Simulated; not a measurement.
# Ag2Ce2, PBE: a self-consistent calculation at fixed positions

Program: an electronic-structure code (development build), plane waves with its own PAW datasets. The cell matches entry 1509185 of the Crystallography Open Database, at 1.035 times its volume per atom.

## Input

Lengths are in Å, energies in eV and positions fractional. Keys for the starting density, mixing and convergence are left out.

```yaml
crystal:
  lattice:
    - [3.84334332, 0.0, 3.84334332]
    - [0.0, 3.84334332, 0.0]
    - [3.84334332, 0.0, -3.84334332]
  atoms:
    - { symbol: Ag, position: [0.0, 0.0, 0.0] }
    - { symbol: Ag, position: [0.5, 0.0, 0.5] }
    - { symbol: Ce, position: [0.0, 0.5, 0.5] }
    - { symbol: Ce, position: [0.5, 0.5, 0.0] }
kpoints:
  mp_grid: { grid: [4, 5, 4], shift: [0.5, 0.5, 0.5] }
magnetization:
  spin_polarized: true
scf:
  occupations: { method: fermi_dirac }
hamiltonian:
  pseudopotentials: { kind: paw }
  xc: pbe
basis:
  ecutwfc: 420
```

## Result

- Free energy: -28332.7201 eV per cell, -7083.1800 eV per atom (its zero depends on the PAW datasets)
- Energy extrapolated to zero smearing: -28332.4527 eV per cell
- Valence electrons: 62
- k-points at the start of the run: 9
- Spin: collinear
- Total spin moment of the cell: about 2.5 μB

Electrons near each atom are the smooth valence density's integral over a sphere (radii in Å: Ag 1.40, Ce 1.40). The spheres may overlap, only waves up to 11 Å⁻¹ are summed, and the values aren't ionic charges. The spin moments are the program's own, from other spheres that don't overlap.

| Atom | Electrons | Spin moment, μB |
|---|---|---|
| Ag 1 | 18.05 | 0.02 |
| Ag 2 | 18.05 | 0.02 |
| Ce 3 | 9.26 | 1.05 |
| Ce 4 | 9.26 | 1.05 |

Long-wave Fourier components of the smooth valence density, as its integral over the cell times exp(-iG·r), in electrons:

| h k l | d, Å | Re | Im |
|---|---|---|---|
| 1 0 -1 | 3.843 | 16.6 | 0.00 |
| 0 1 0 | 3.843 | 16.6 | 0.00 |
| 1 0 1 | 3.843 | 16.6 | 0.00 |
| 0 0 2 | 2.718 | 30.9 | 0.00 |
| 1 1 1 | 2.718 | 30.9 | 0.00 |
| 1 1 -1 | 2.718 | 30.9 | 0.00 |
| 1 -1 1 | 2.718 | 30.9 | 0.00 |
| 1 -1 -1 | 2.718 | 30.9 | 0.00 |
| 2 0 0 | 2.718 | 30.9 | 0.00 |
| 0 1 2 | 2.219 | 14.1 | 0.00 |
| 0 1 -2 | 2.219 | 14.1 | 0.00 |
| 2 1 0 | 2.219 | 14.1 | 0.00 |
| 2 -1 0 | 2.219 | 14.1 | 0.00 |
| 2 0 -2 | 1.922 | 18.3 | 0.00 |

This state isn't known to be the ground state. An open f shell has many self-consistent states, and a run often ends in a higher one.
